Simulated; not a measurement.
# As2Na6, PBE: a self-consistent calculation at fixed positions

Program: an electronic-structure code (development build), plane waves with its own PAW datasets. The cell is strained, with displaced atoms. It was generated, and needn't be a real material.

## Input

Lengths are in Å, energies in eV and positions fractional. Keys for the starting density, mixing and convergence are left out.

```yaml
crystal:
  lattice:
    - [5.139911, 0.007662, 0.002032]
    - [-2.56332, 4.413257, 0.018143]
    - [0.003587, 0.039054, 9.042155]
  atoms:
    - { symbol: As, position: [0.324454, 0.628199, 0.276854] }
    - { symbol: As, position: [0.643383, 0.307166, 0.753616] }
    - { symbol: Na, position: [0.999249, 0.018907, 0.237109] }
    - { symbol: Na, position: [0.012455, 0.991642, 0.746433] }
    - { symbol: Na, position: [0.326935, 0.671199, 0.596469] }
    - { symbol: Na, position: [0.705869, 0.337634, 0.073228] }
    - { symbol: Na, position: [0.34979, 0.650954, 0.910664] }
    - { symbol: Na, position: [0.69023, 0.371779, 0.416863] }
kpoints:
  mp_grid: { grid: [4, 4, 2], shift: [0.5, 0.5, 0.5] }
magnetization:
  spin_polarized: false
scf:
  occupations: { method: fermi_dirac }
  lower_state_search: "off"
hamiltonian:
  pseudopotentials: { kind: paw }
  xc: pbe
basis:
  ecutwfc: 420
```

## Result

- Free energy: -18633.8758 eV per cell, -2329.2345 eV per atom (its zero depends on the PAW datasets)
- Energy extrapolated to zero smearing: -18633.8752 eV per cell
- Valence electrons: 84
- k-points at the start of the run: 16
- Spin: not polarised

Electrons near each atom are the smooth valence density's integral over a sphere (radii in Å: As 1.40, Na 1.40). The spheres may overlap, only waves up to 11 Å⁻¹ are summed, and the values aren't ionic charges.

| Atom | Electrons |
|---|---|
| As 1 | 13.93 |
| As 2 | 13.96 |
| Na 3 | 8.33 |
| Na 4 | 8.32 |
| Na 5 | 8.29 |
| Na 6 | 8.26 |
| Na 7 | 8.27 |
| Na 8 | 8.27 |

Long-wave Fourier components of the smooth valence density, as the integral over the cell of the density times exp(-iG·r), in electrons:

| h k l | d, Å | Re | Im |
|---|---|---|---|
| 0 0 1 | 9.042 | -1.15 | 1.55 |
| 0 0 2 | 4.521 | -25.3 | 3.47 |
| 1 0 0 | 4.448 | -11.2 | -0.44 |
| 1 -1 0 | 4.437 | -10.5 | 2.02 |
| 0 1 0 | 4.417 | -15.2 | -2.32 |
| 1 0 1 | 3.999 | -5.02 | -1.39 |
| 1 -1 -1 | 3.989 | -9.72 | 1.88 |
| 1 0 -1 | 3.984 | 6.68 | 6.83 |
| 0 1 1 | 3.982 | 8.03 | 0.96 |
| 1 -1 1 | 3.977 | 10.8 | -2.28 |
| 0 1 -1 | 3.955 | -4.16 | -7.01 |
| 1 0 2 | 3.179 | -6.11 | -0.82 |
| 0 1 2 | 3.173 | -12.3 | -4.12 |
| 1 -1 -2 | 3.172 | -9.37 | -1.71 |

This state isn't known to be the ground state.
